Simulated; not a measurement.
# Li2La2Zn2Te6, a composed functional: a self-consistent calculation at fixed positions

Program: an electronic-structure code (development build), plane waves with its own PAW datasets. The cell is a known structure type with other elements put in, at an estimated volume. It was generated, and needn't be a real material.

## Input

Lengths are in Å, energies in eV and positions fractional. Keys for the starting density, mixing and convergence are left out.

```yaml
crystal:
  lattice:
    - [4.204667, 0.0, 0.0]
    - [2.102333, -7.702454, 0.0]
    - [0.0, 0.0, -11.201631]
  atoms:
    - { symbol: Li, position: [0.74199, 0.51602, 0.75] }
    - { symbol: Li, position: [0.25801, 0.48398, 0.25] }
    - { symbol: La, position: [0.0, 0.0, 0.0] }
    - { symbol: La, position: [0.0, 0.0, 0.5] }
    - { symbol: Zn, position: [0.45906, 0.08188, 0.75] }
    - { symbol: Zn, position: [0.54094, 0.91812, 0.25] }
    - { symbol: Te, position: [0.37257, 0.25486, 0.93407] }
    - { symbol: Te, position: [0.62743, 0.74514, 0.43407] }
    - { symbol: Te, position: [0.62743, 0.74514, 0.06593] }
    - { symbol: Te, position: [0.37257, 0.25486, 0.56593] }
    - { symbol: Te, position: [0.05849, 0.88302, 0.75] }
    - { symbol: Te, position: [0.94151, 0.11698, 0.25] }
kpoints:
  mp_grid: { grid: [5, 3, 2], shift: [0.0, 0.5, 0.5] }
magnetization:
  spin_polarized: false
scf:
  occupations: { method: fermi_dirac }
  lower_state_search: "off"
hamiltonian:
  pseudopotentials: { kind: paw }
  xc:
    exchange: { pbe: { weight: 1.0, kappa: 0.556, mu: 0.19 } }
    correlation: { pbe: { weight: 1.0, beta: 0.0584 } }
basis:
  ecutwfc: 420
```

## Result

- Free energy: -61169.7777 eV per cell, -5097.4815 eV per atom (its zero depends on the PAW datasets)
- Energy extrapolated to zero smearing: -61169.7772 eV per cell
- Valence electrons: 148
- k-points at the start of the run: 8
- Spin: not polarised

Electrons near each atom are the smooth valence density's integral over a sphere (radii in Å: Li 1.40, La 1.40, Zn 1.40, Te 1.40). The spheres may overlap, only waves up to 11 Å⁻¹ are summed, and the values aren't ionic charges.

| Atom | Electrons |
|---|---|
| Li 1 | 2.16 |
| Li 2 | 2.16 |
| La 3 | 8.41 |
| La 4 | 8.41 |
| Zn 5 | 11.59 |
| Zn 6 | 11.59 |
| Te 7 | 14.33 |
| Te 8 | 14.33 |
| Te 9 | 14.33 |
| Te 10 | 14.33 |
| Te 11 | 14.38 |
| Te 12 | 14.38 |

Long-wave Fourier components of the smooth valence density, as its integral over the cell times exp(-iG·r), in electrons:

| h k l | d, Å | Re | Im |
|---|---|---|---|
| 0 1 0 | 7.702 | 52.6 | 0.00 |
| 0 1 1 | 6.347 | 14.1 | 0.00 |
| 0 1 -1 | 6.347 | -14.1 | 0.00 |
| 0 0 2 | 5.601 | -0.26 | 0.00 |
| 0 1 2 | 4.530 | -19.2 | 0.00 |
| 0 1 -2 | 4.530 | -19.2 | 0.00 |
| 1 0 0 | 4.056 | -17.5 | 0.00 |
| 1 1 0 | 4.056 | -17.5 | 0.00 |
| 0 2 0 | 3.851 | -18.2 | 0.00 |
| 1 0 1 | 3.814 | 22.2 | 0.00 |
| 1 0 -1 | 3.814 | -22.2 | 0.00 |
| 1 1 1 | 3.814 | -22.2 | 0.00 |
| 1 1 -1 | 3.814 | 22.2 | 0.00 |
| 0 2 1 | 3.642 | -6.41 | 0.00 |

This state isn't known to be the ground state.
